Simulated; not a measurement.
# Te6Ta3, PBE: a self-consistent calculation at fixed positions

Program: an electronic-structure code (development build), plane waves with its own PAW datasets. The cell is strained, with displaced atoms. It was generated, and needn't be a real material.

## Input

Lengths are in Å, energies in eV and positions fractional. Keys for the starting density, mixing and convergence are left out.

```yaml
crystal:
  lattice:
    - [0.036013, 3.65387, 0.085353]
    - [3.026957, -1.639102, 6.647986]
    - [6.651212, -0.092598, -6.810862]
  atoms:
    - { symbol: Te, position: [0.959643, 0.988476, 0.701268] }
    - { symbol: Te, position: [0.089782, 0.024937, 0.32852] }
    - { symbol: Ta, position: [0.639343, 0.246454, 0.290257] }
    - { symbol: Ta, position: [0.362439, 0.736105, 0.71977] }
    - { symbol: Te, position: [0.267486, 0.616513, 0.363897] }
    - { symbol: Te, position: [0.712029, 0.439834, 0.63692] }
    - { symbol: Ta, position: [0.0654, 0.018346, 0.036473] }
    - { symbol: Te, position: [0.614896, 0.284368, 0.011735] }
    - { symbol: Te, position: [0.330809, 0.689819, 0.985622] }
kpoints:
  mp_grid: { grid: [5, 3, 2], shift: [0.0, 0.5, 0.0] }
magnetization:
  spin_polarized: false
scf:
  occupations: { method: fermi_dirac }
  lower_state_search: "off"
hamiltonian:
  pseudopotentials: { kind: paw }
  xc: pbe
basis:
  ecutwfc: 420
```

## Result

- Free energy: -71677.8746 eV per cell, -7964.2083 eV per atom (its zero depends on the PAW datasets)
- Energy extrapolated to zero smearing: -71677.8094 eV per cell
- Valence electrons: 135
- k-points at the start of the run: 16
- Spin: not polarised

Electrons near each atom are the smooth valence density's integral over a sphere (radii in Å: Te 1.40, Ta 1.40). The spheres may overlap, only waves up to 11 Å⁻¹ are summed, and the values aren't ionic charges.

| Atom | Electrons |
|---|---|
| Te 1 | 14.24 |
| Te 2 | 14.41 |
| Ta 3 | 11.28 |
| Ta 4 | 11.26 |
| Te 5 | 13.99 |
| Te 6 | 14.20 |
| Ta 7 | 11.24 |
| Te 8 | 14.26 |
| Te 9 | 14.21 |

Long-wave Fourier components of the smooth valence density, as the integral over the cell of the density times exp(-iG·r), in electrons:

| h k l | d, Å | Re | Im |
|---|---|---|---|
| 0 0 1 | 8.875 | 5.00 | -1.17 |
| 0 1 0 | 6.847 | 6.51 | 1.02 |
| 0 1 -1 | 6.722 | 23.3 | 1.53 |
| 0 1 1 | 4.667 | -7.32 | -7.17 |
| 0 1 -2 | 4.549 | -5.09 | -3.37 |
| 0 0 2 | 4.438 | -4.61 | 0.42 |
| 0 2 -1 | 3.671 | -4.07 | -5.57 |
| 1 0 0 | 3.569 | -0.51 | -8.71 |
| 1 -1 0 | 3.487 | -3.39 | -6.83 |
| 1 0 -1 | 3.426 | 2.19 | -2.80 |
| 0 2 0 | 3.424 | 4.25 | -11.2 |
| 0 2 -2 | 3.361 | -33.5 | 6.24 |
| 1 -1 1 | 3.350 | -7.65 | 2.90 |
| 0 1 2 | 3.229 | -16.2 | -0.52 |

This state isn't known to be the ground state.
